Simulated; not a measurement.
# TaNaO3H, a composed functional: a self-consistent calculation at fixed positions

Program: an electronic-structure code (development build), plane waves with its own PAW datasets. The cell is a crystal's, with a point defect. It was generated, and needn't be a real material.

## Input

Lengths are in Å, energies in eV and positions fractional. Keys for the starting density, mixing and convergence are left out.

```yaml
crystal:
  lattice:
    - [4.056916, 0.053481, 0.036727]
    - [0.053481, 4.105226, 0.01383]
    - [0.036727, 0.01383, 4.150467]
  atoms:
    - { symbol: Ta, position: [0.497679, 0.495506, 0.485866] }
    - { symbol: Na, position: [0.985862, 0.004559, 0.002018] }
    - { symbol: O, position: [0.500734, 0.492688, 0.976718] }
    - { symbol: O, position: [0.968626, 0.500742, 0.497933] }
    - { symbol: O, position: [0.508533, 0.028532, 0.494541] }
    - { symbol: H, position: [0.500472, 0.03895, 0.807834] }
kpoints:
  mp_grid: { grid: [3, 3, 3], shift: [0, 0, 0] }
magnetization:
  spin_polarized: false
scf:
  occupations: { method: fermi_dirac }
hamiltonian:
  pseudopotentials: { kind: paw }
  xc: { preset: r2scan0, exx: 0.289 }
basis:
  ecutwfc: 500
```

## Result

The hybrid ran on the mesh above. Its free energy and density were then corrected to a 5×5×4 mesh, by adding the change that an r2SCAN run showed between the two meshes.

- Free energy: -13150.2144 eV per cell, -2191.7024 eV per atom (its zero depends on the PAW datasets)
- Valence electrons: 41
- k-points at the start of the run: 14
- Spin: not polarised

Electrons near each atom are the smooth valence density's integral over a sphere (radii in Å: Ta 1.40, Na 1.40, O 0.95, H 0.66). The spheres may overlap, only waves up to 11 Å⁻¹ are summed, and the values aren't ionic charges.

| Atom | Electrons |
|---|---|
| Ta 1 | 11.59 |
| Na 2 | 8.21 |
| O 3 | 5.74 |
| O 4 | 5.80 |
| O 5 | 5.81 |
| H 6 | 0.58 |

Long-wave Fourier components of the smooth valence density, as the integral over the cell of the density times exp(-iG·r), in electrons:

| h k l | d, Å | Re | Im |
|---|---|---|---|
| 0 0 1 | 4.150 | -6.08 | 0.31 |
| 0 1 0 | 4.104 | -5.88 | -1.77 |
| 1 0 0 | 4.055 | -6.97 | 1.90 |
| 0 1 1 | 2.927 | 8.71 | 0.70 |
| 1 0 1 | 2.926 | 8.12 | -1.04 |
| 1 1 0 | 2.923 | 7.99 | 1.13 |
| 0 1 -1 | 2.909 | 8.48 | 0.36 |
| 1 0 -1 | 2.875 | 7.98 | 0.15 |
| 1 -1 0 | 2.848 | 7.72 | -1.12 |
| 1 1 1 | 2.409 | 12.1 | 0.06 |
| 1 1 -1 | 2.370 | 12.2 | 0.35 |
| 1 -1 1 | 2.357 | 12.1 | 1.66 |
| 1 -1 -1 | 2.339 | 11.9 | 1.91 |
| 0 0 2 | 2.075 | 18.4 | 1.97 |

This state isn't known to be the ground state.
